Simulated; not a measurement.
# AgIrH2, PBE +U with spin-orbit coupling: a self-consistent calculation at fixed positions

Program: an electronic-structure code (development build), plane waves with its own PAW datasets. The cell is a known structure type with other elements put in, at an estimated volume. It was generated, and needn't be a real material.

## Input

Lengths are in Å, energies in eV and positions fractional. Keys for the starting density, mixing and convergence are left out.

```yaml
crystal:
  lattice:
    - [-1.854292, 3.248318, 2.729857]
    - [3.708585, 0.0, 0.0]
    - [1.854292, 3.248318, -2.729857]
  atoms:
    - { symbol: Ag, position: [0.0, 0.0, 0.0] }
    - { symbol: Ir, position: [0.4, 0.4, 0.6], spin: 1, spin_axis: [0.40045, 0.7015, -0.58953] }
    - { symbol: H, position: [0.667, 0.5, 0.667] }
    - { symbol: H, position: [0.333, 0.5, 0.333] }
kpoints:
  mp_grid: { grid: [4, 6, 4], shift: [0.5, 0.0, 0.5] }
magnetization:
  noncollinear: true
  spin_orbit: true
scf:
  occupations: { method: fermi_dirac }
hamiltonian:
  pseudopotentials: { kind: paw_fr }
  xc: pbe
  hubbard:
    projectors: all-electron-ortho-atomic
    sites: [{ species: Ir, l: d, u: 4.24, j: 0.94 }]
basis:
  ecutwfc: 420
```

## Result

- Free energy: -19580.2175 eV per cell, -4895.0544 eV per atom (its zero depends on the PAW datasets)
- Energy extrapolated to zero smearing: -19580.2017 eV per cell
- Valence electrons: 38
- k-points at the start of the run: 96
- Spin: spinor wavefunctions
- Total spin moment of the cell: about (0.0, 0.0, 0.0) μB

Electrons near each atom are the smooth valence density's integral over a sphere (radii in Å: Ag 1.40, Ir 1.40, H 0.66). The spheres may overlap, only waves up to 11 Å⁻¹ are summed, and the values aren't ionic charges. The spin moments are the program's own, under a smooth weight round each atom that overlaps its neighbours', so an atom can show some of a neighbour's spin and they needn't add up to the total.

| Atom | Electrons | Spin moment (x, y, z), μB |
|---|---|---|
| Ag 1 | 18.23 | -0.01, 0.00, 0.01 |
| Ir 2 | 16.91 | 0.00, 0.00, -0.01 |
| H 3 | 1.25 | 0.00, 0.00, 0.00 |
| H 4 | 1.25 | 0.00, 0.00, 0.00 |

Eigenvalues of the Hubbard occupation matrices (spin and orbital together):

- Ir 2 5d: 0.11 0.75 0.75 0.82 0.82 0.97 0.98 0.99 0.99 0.99

Long-wave Fourier components of the smooth valence density, as its integral over the cell times exp(-iG·r), in electrons:

| h k l | d, Å | Re | Im |
|---|---|---|---|
| 0 0 1 | 4.180 | 4.02 | 7.48 |
| 1 0 0 | 4.180 | 4.02 | -7.48 |
| 1 0 1 | 3.248 | 23.3 | 0.00 |
| 0 1 1 | 3.221 | 24.5 | 0.00 |
| 1 -1 0 | 3.221 | 24.5 | 0.00 |
| 0 1 0 | 3.068 | 3.23 | -5.96 |
| 1 -1 -1 | 3.068 | 3.23 | -5.96 |
| 1 0 -1 | 2.730 | 15.8 | 8.47 |
| 1 1 1 | 2.230 | 4.47 | -4.16 |
| 1 -1 1 | 2.230 | 4.47 | 4.16 |
| 0 1 2 | 2.230 | 4.47 | 4.16 |
| 2 -1 0 | 2.230 | 4.47 | -4.16 |
| 0 0 2 | 2.090 | 10.3 | -5.88 |
| 2 0 0 | 2.090 | 10.3 | 5.88 |

This state isn't known to be the ground state.
